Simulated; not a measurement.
# Sr2F2Cl2, PBE: a self-consistent calculation at fixed positions

Program: an electronic-structure code (development build), plane waves with its own PAW datasets. The cell matches entry 9013892 of the Crystallography Open Database, at 0.973 times its volume per atom.

## Input

Lengths are in Å, energies in eV and positions fractional. Keys for the starting density, mixing and convergence are left out.

```yaml
crystal:
  lattice:
    - [4.088237, 0.0, 0.0]
    - [0.0, 4.088237, 0.0]
    - [0.0, 0.0, 6.894385]
  atoms:
    - { symbol: Sr, position: [0.25, 0.25, 0.2015] }
    - { symbol: Sr, position: [0.75, 0.75, 0.7985] }
    - { symbol: F, position: [0.75, 0.25, 0.0] }
    - { symbol: F, position: [0.25, 0.75, 0.0] }
    - { symbol: Cl, position: [0.25, 0.25, 0.6429] }
    - { symbol: Cl, position: [0.75, 0.75, 0.3571] }
kpoints:
  mp_grid: { grid: [5, 5, 3], shift: [0.0, 0.0, 0.5] }
magnetization:
  spin_polarized: false
scf:
  occupations: { method: fermi_dirac }
  lower_state_search: "off"
hamiltonian:
  pseudopotentials: { kind: paw }
  xc: pbe
basis:
  ecutwfc: 420
```

## Result

- Free energy: -10878.0356 eV per cell, -1813.0059 eV per atom (its zero depends on the PAW datasets)
- Energy extrapolated to zero smearing: -10878.0356 eV per cell
- Valence electrons: 48
- k-points at the start of the run: 12
- Spin: not polarised

Electrons near each atom are the smooth valence density's integral over a sphere (radii in Å: Sr 1.40, F 0.96, Cl 1.28). The spheres may overlap, only waves up to 11 Å⁻¹ are summed, and the values aren't ionic charges.

| Atom | Electrons |
|---|---|
| Sr 1 | 8.04 |
| Sr 2 | 8.04 |
| F 3 | 6.74 |
| F 4 | 6.74 |
| Cl 5 | 6.27 |
| Cl 6 | 6.27 |

Long-wave Fourier components of the smooth valence density, as its integral over the cell times exp(-iG·r), in electrons:

| h k l | d, Å | Re | Im |
|---|---|---|---|
| 0 0 1 | 6.894 | 10.7 | 0.00 |
| 0 1 1 | 3.517 | -3.71 | 0.00 |
| 0 1 -1 | 3.517 | 3.71 | 0.00 |
| 1 0 1 | 3.517 | -3.71 | 0.00 |
| 1 0 -1 | 3.517 | 3.71 | 0.00 |
| 0 0 2 | 3.447 | 1.10 | 0.00 |
| 1 1 0 | 2.891 | -4.79 | 0.00 |
| 1 -1 0 | 2.891 | 4.79 | 0.00 |
| 1 1 1 | 2.666 | 11.6 | 0.00 |
| 1 1 -1 | 2.666 | 11.6 | 0.00 |
| 1 -1 1 | 2.666 | -11.6 | 0.00 |
| 1 -1 -1 | 2.666 | -11.6 | 0.00 |
| 0 1 2 | 2.635 | -10.1 | 0.00 |
| 0 1 -2 | 2.635 | 10.1 | 0.00 |

This state isn't known to be the ground state.
